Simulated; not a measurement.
# Rb2Fe4S6, a composed functional: a self-consistent calculation at fixed positions

Program: an electronic-structure code (development build), plane waves with its own PAW datasets. The cell matches entry 9013452 of the Crystallography Open Database, at 1.031 times its volume per atom.

## Input

Lengths are in Å, energies in eV and positions fractional. Keys for the starting density, mixing and convergence are left out.

```yaml
crystal:
  lattice:
    - [4.65666208, 5.67822674, 0.0]
    - [4.65666208, -5.67822674, 0.0]
    - [0.0, 0.0, -5.49999459]
  atoms:
    - { symbol: Rb, position: [0.6687, 0.3313, 0.75] }
    - { symbol: Rb, position: [0.3313, 0.6687, 0.25] }
    - { symbol: Fe, position: [0.8523, 0.8523, 0.0] }
    - { symbol: Fe, position: [0.1477, 0.1477, 0.5] }
    - { symbol: Fe, position: [0.1477, 0.1477, 0.0] }
    - { symbol: Fe, position: [0.8523, 0.8523, 0.5] }
    - { symbol: S, position: [0.1151, 0.8849, 0.75] }
    - { symbol: S, position: [0.8849, 0.1151, 0.25] }
    - { symbol: S, position: [0.6158, 0.8354, 0.75] }
    - { symbol: S, position: [0.3842, 0.1646, 0.25] }
    - { symbol: S, position: [0.8354, 0.6158, 0.25] }
    - { symbol: S, position: [0.1646, 0.3842, 0.75] }
kpoints:
  mp_grid: { grid: [3, 3, 4], shift: [0.0, 0.0, 0.0] }
magnetization:
  spin_polarized: false
scf:
  occupations: { method: tetrahedron }
  lower_state_search: "off"
hamiltonian:
  pseudopotentials: { kind: paw }
  xc: { exchange: { slater: 0.43, pbe: 0.57 }, correlation: pbesol }
basis:
  ecutwfc: 420
```

## Result

- Free energy: -29525.8437 eV per cell, -2460.4870 eV per atom (its zero depends on the PAW datasets)
- Valence electrons: 118
- k-points at the start of the run: 12
- Spin: not polarised

Electrons near each atom are the smooth valence density's integral over a sphere (radii in Å: Rb 1.40, Fe 1.40, S 1.32). The spheres may overlap, only waves up to 11 Å⁻¹ are summed, and the values aren't ionic charges.

| Atom | Electrons |
|---|---|
| Rb 1 | 7.43 |
| Rb 2 | 7.43 |
| Fe 3 | 15.96 |
| Fe 4 | 15.96 |
| Fe 5 | 15.96 |
| Fe 6 | 15.96 |
| S 7 | 5.34 |
| S 8 | 5.34 |
| S 9 | 5.32 |
| S 10 | 5.32 |
| S 11 | 5.32 |
| S 12 | 5.32 |

Long-wave Fourier components of the smooth valence density, as its integral over the cell times exp(-iG·r), in electrons:

| h k l | d, Å | Re | Im |
|---|---|---|---|
| 0 1 0 | 7.201 | 33.7 | 0.00 |
| 1 0 0 | 7.201 | 33.7 | 0.00 |
| 1 -1 0 | 5.678 | 55.0 | 0.00 |
| 1 1 0 | 4.657 | -11.0 | 0.00 |
| 0 1 1 | 4.371 | 3.47 | 0.00 |
| 0 1 -1 | 4.371 | -3.47 | 0.00 |
| 1 0 1 | 4.371 | -3.47 | 0.00 |
| 1 0 -1 | 4.371 | 3.47 | 0.00 |
| 1 -1 1 | 3.951 | 2.04 | 0.00 |
| 1 -1 -1 | 3.951 | -2.04 | 0.00 |
| 0 2 0 | 3.601 | -21.0 | 0.00 |
| 2 0 0 | 3.601 | -21.0 | 0.00 |
| 1 -2 0 | 3.507 | 36.7 | 0.00 |
| 2 -1 0 | 3.507 | 36.7 | 0.00 |

This state isn't known to be the ground state.
